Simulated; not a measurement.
# Ag2Li2Ca, r2SCAN: a self-consistent calculation at fixed positions

Program: an electronic-structure code (development build), plane waves with its own PAW datasets. The cell is a known structure type with other elements put in, at an estimated volume. It was generated, and needn't be a real material.

## Input

Lengths are in Å, energies in eV and positions fractional. Keys for the starting density, mixing and convergence are left out.

```yaml
crystal:
  lattice:
    - [0.0, 4.155514, 0.0]
    - [4.155514, 0.0, 0.0]
    - [2.077757, 2.077757, -5.244777]
  atoms:
    - { symbol: Ag, position: [0.75, 0.25, 0.5] }
    - { symbol: Ag, position: [0.25, 0.75, 0.5] }
    - { symbol: Li, position: [0.389, 0.389, 0.222] }
    - { symbol: Li, position: [0.611, 0.611, 0.778] }
    - { symbol: Ca, position: [0.0, 0.0, 0.0] }
kpoints:
  mp_grid: { grid: [5, 5, 4], shift: [0.5, 0.5, 0.0] }
magnetization:
  spin_polarized: false
scf:
  occupations: { method: fermi_dirac }
  lower_state_search: "off"
hamiltonian:
  pseudopotentials: { kind: paw }
  xc: r2scan
basis:
  ecutwfc: 500
```

## Result

- Free energy: -17440.0349 eV per cell, -3488.0070 eV per atom (its zero depends on the PAW datasets)
- Energy extrapolated to zero smearing: -17440.0109 eV per cell
- Valence electrons: 54
- k-points at the start of the run: 33
- Spin: not polarised

Electrons near each atom are the smooth valence density's integral over a sphere (radii in Å: Ag 1.40, Li 1.40, Ca 1.40). The spheres may overlap, only waves up to 11 Å⁻¹ are summed, and the values aren't ionic charges.

| Atom | Electrons |
|---|---|
| Ag 1 | 18.16 |
| Ag 2 | 18.16 |
| Li 3 | 3.02 |
| Li 4 | 3.02 |
| Ca 5 | 8.39 |

Long-wave Fourier components of the smooth valence density, as its integral over the cell times exp(-iG·r), in electrons:

| h k l | d, Å | Re | Im |
|---|---|---|---|
| 0 0 1 | 5.245 | -24.3 | 0.00 |
| 0 1 0 | 3.863 | 3.41 | 0.00 |
| 0 1 1 | 3.863 | 3.41 | 0.00 |
| 1 0 0 | 3.863 | 3.41 | 0.00 |
| 1 0 1 | 3.863 | 3.41 | 0.00 |
| 1 1 1 | 2.938 | -15.8 | 0.00 |
| 1 -1 0 | 2.938 | -15.8 | 0.00 |
| 0 1 2 | 2.675 | 6.79 | 0.00 |
| 0 1 -1 | 2.675 | 6.78 | 0.00 |
| 1 0 2 | 2.675 | 6.79 | 0.00 |
| 1 0 -1 | 2.675 | 6.78 | 0.00 |
| 0 0 2 | 2.622 | 24.3 | 0.00 |
| 1 1 0 | 2.563 | 27.5 | 0.00 |
| 1 1 2 | 2.563 | 27.5 | 0.00 |

This state isn't known to be the ground state.
